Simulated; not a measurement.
# Si4Eu2, PBE +U: a self-consistent calculation at fixed positions

Program: an electronic-structure code (development build), plane waves with its own PAW datasets. The cell matches entry 1524978 of the Crystallography Open Database, at 0.999 times its volume per atom.

## Input

Lengths are in Å, energies in eV and positions fractional. Keys for the starting density, mixing and convergence are left out.

```yaml
crystal:
  lattice:
    - [4.05064138, 0.0, 4.48049721]
    - [-2.02532069, 3.5079534, 0.0]
    - [4.05064138, 0.0, -4.48049721]
  atoms:
    - { symbol: Si, position: [0.41665, 0.6667, 0.91665] }
    - { symbol: Si, position: [0.91665, 0.6667, 0.41665] }
    - { symbol: Si, position: [0.0833, 0.3333, 0.5833] }
    - { symbol: Si, position: [0.5833, 0.3333, 0.0833] }
    - { symbol: Eu, position: [0.0, 0.0, 0.0] }
    - { symbol: Eu, position: [0.5, 0.0, 0.5] }
kpoints:
  mp_grid: { grid: [3, 5, 3], shift: [0.0, 0.0, 0.0] }
magnetization:
  spin_polarized: true
scf:
  occupations: { method: fermi_dirac, width: 0.0645 }
hamiltonian:
  pseudopotentials: { kind: paw }
  xc: pbe
  hubbard:
    projectors: all-electron-ortho-atomic
    sites: [{ species: Eu, l: f, u_eff: 2.27 }]
basis:
  ecutwfc: 420
```

## Result

- Free energy: -20078.6807 eV per cell, -3346.4468 eV per atom (its zero depends on the PAW datasets)
- Energy extrapolated to zero smearing: -20078.6553 eV per cell
- Valence electrons: 50
- k-points at the start of the run: 23 (the crystal's symmetry wasn't imposed)
- Spin: collinear
- Total spin moment of the cell: about 0.0 μB

Electrons near each atom are the smooth valence density's integral over a sphere (radii in Å: Si 1.40, Eu 1.40). The spheres may overlap, only waves up to 11 Å⁻¹ are summed, and the values aren't ionic charges. The spin moments are the program's own, from other spheres that don't overlap.

| Atom | Electrons | Spin moment, μB |
|---|---|---|
| Si 1 | 3.55 | 0.00 |
| Si 2 | 3.55 | 0.00 |
| Si 3 | 3.55 | 0.00 |
| Si 4 | 3.55 | 0.00 |
| Eu 5 | 14.87 | -6.79 |
| Eu 6 | 14.87 | 6.79 |

Long-wave Fourier components of the smooth valence density, as its integral over the cell times exp(-iG·r), in electrons:

| h k l | d, Å | Re | Im |
|---|---|---|---|
| 1 0 -1 | 4.481 | 16.5 | 0.00 |
| 1 0 1 | 3.508 | 18.8 | 0.00 |
| 1 -1 1 | 3.508 | 18.8 | 0.00 |
| 0 1 0 | 3.508 | 18.8 | 0.00 |
| 0 0 2 | 2.762 | 19.6 | 0.00 |
| 0 1 -2 | 2.762 | 19.6 | 0.00 |
| 2 0 0 | 2.762 | 19.6 | 0.00 |
| 2 -1 0 | 2.762 | 19.6 | 0.00 |
| 1 1 -1 | 2.762 | 19.6 | 0.00 |
| 1 -1 -1 | 2.762 | 19.6 | 0.00 |
| 2 0 -2 | 2.240 | 15.0 | 0.00 |
| 2 -1 2 | 2.025 | 12.4 | 0.00 |
| 1 1 1 | 2.025 | 12.4 | 0.00 |
| 1 -2 1 | 2.025 | 12.4 | 0.00 |

This state isn't known to be the ground state.
